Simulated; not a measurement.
# Se2ErBi, PBE: a self-consistent calculation at fixed positions

Program: an electronic-structure code (development build), plane waves with its own PAW datasets. The cell is disordered. It was generated, and needn't be a real material.

## Input

Lengths are in Å, energies in eV and positions fractional. Keys for the starting density, mixing and convergence are left out.

```yaml
crystal:
  lattice:
    - [5.150019, -0.344628, 0.007387]
    - [-1.055645, 5.03261, -2.254725]
    - [0.112838, 0.747346, 3.902718]
  atoms:
    - { symbol: Se, position: [0.822482, 0.124556, 0.697421] }
    - { symbol: Se, position: [0.556372, 0.513245, 0.77215] }
    - { symbol: Er, position: [0.301385, 0.067002, 0.122822] }
    - { symbol: Bi, position: [0.076958, 0.572061, 0.466021] }
kpoints:
  mp_grid: { grid: [4, 4, 5], shift: [0.0, 0.0, 0.5] }
magnetization:
  spin_polarized: false
scf:
  occupations: { method: fermi_dirac }
  lower_state_search: "off"
hamiltonian:
  pseudopotentials: { kind: paw }
  xc: pbe
basis:
  ecutwfc: 420
```

## Result

- Free energy: -35423.2847 eV per cell, -8855.8212 eV per atom (its zero depends on the PAW datasets)
- Energy extrapolated to zero smearing: -35423.0013 eV per cell
- Valence electrons: 69
- k-points at the start of the run: 42
- Spin: not polarised

Electrons near each atom are the smooth valence density's integral over a sphere (radii in Å: Se 1.40, Er 1.40, Bi 1.40). The spheres may overlap, only waves up to 11 Å⁻¹ are summed, and the values aren't ionic charges.

| Atom | Electrons |
|---|---|
| Se 1 | 14.92 |
| Se 2 | 14.92 |
| Er 3 | 19.92 |
| Bi 4 | 12.78 |

Long-wave Fourier components of the smooth valence density, as its integral over the cell times exp(-iG·r), in electrons:

| h k l | d, Å | Re | Im |
|---|---|---|---|
| 0 1 0 | 5.288 | 2.43 | -11.1 |
| 1 0 0 | 4.996 | -2.44 | -5.68 |
| 1 -1 0 | 4.195 | -0.37 | -7.98 |
| 0 0 1 | 3.864 | 0.01 | 10.5 |
| 0 1 -1 | 3.540 | 10.8 | 6.40 |
| 1 1 0 | 3.248 | 5.78 | -5.42 |
| 1 0 -1 | 3.122 | 10.4 | -5.18 |
| 1 -1 1 | 3.082 | -5.63 | -6.72 |
| 1 0 1 | 2.995 | -36.3 | -12.8 |
| 0 1 1 | 2.821 | 14.5 | -15.5 |
| 1 1 -1 | 2.727 | 0.28 | -40.1 |
| 1 -1 -1 | 2.651 | 25.4 | -20.1 |
| 0 2 0 | 2.644 | 22.9 | -26.9 |
| 1 -2 0 | 2.625 | -5.96 | -2.50 |

This state isn't known to be the ground state.
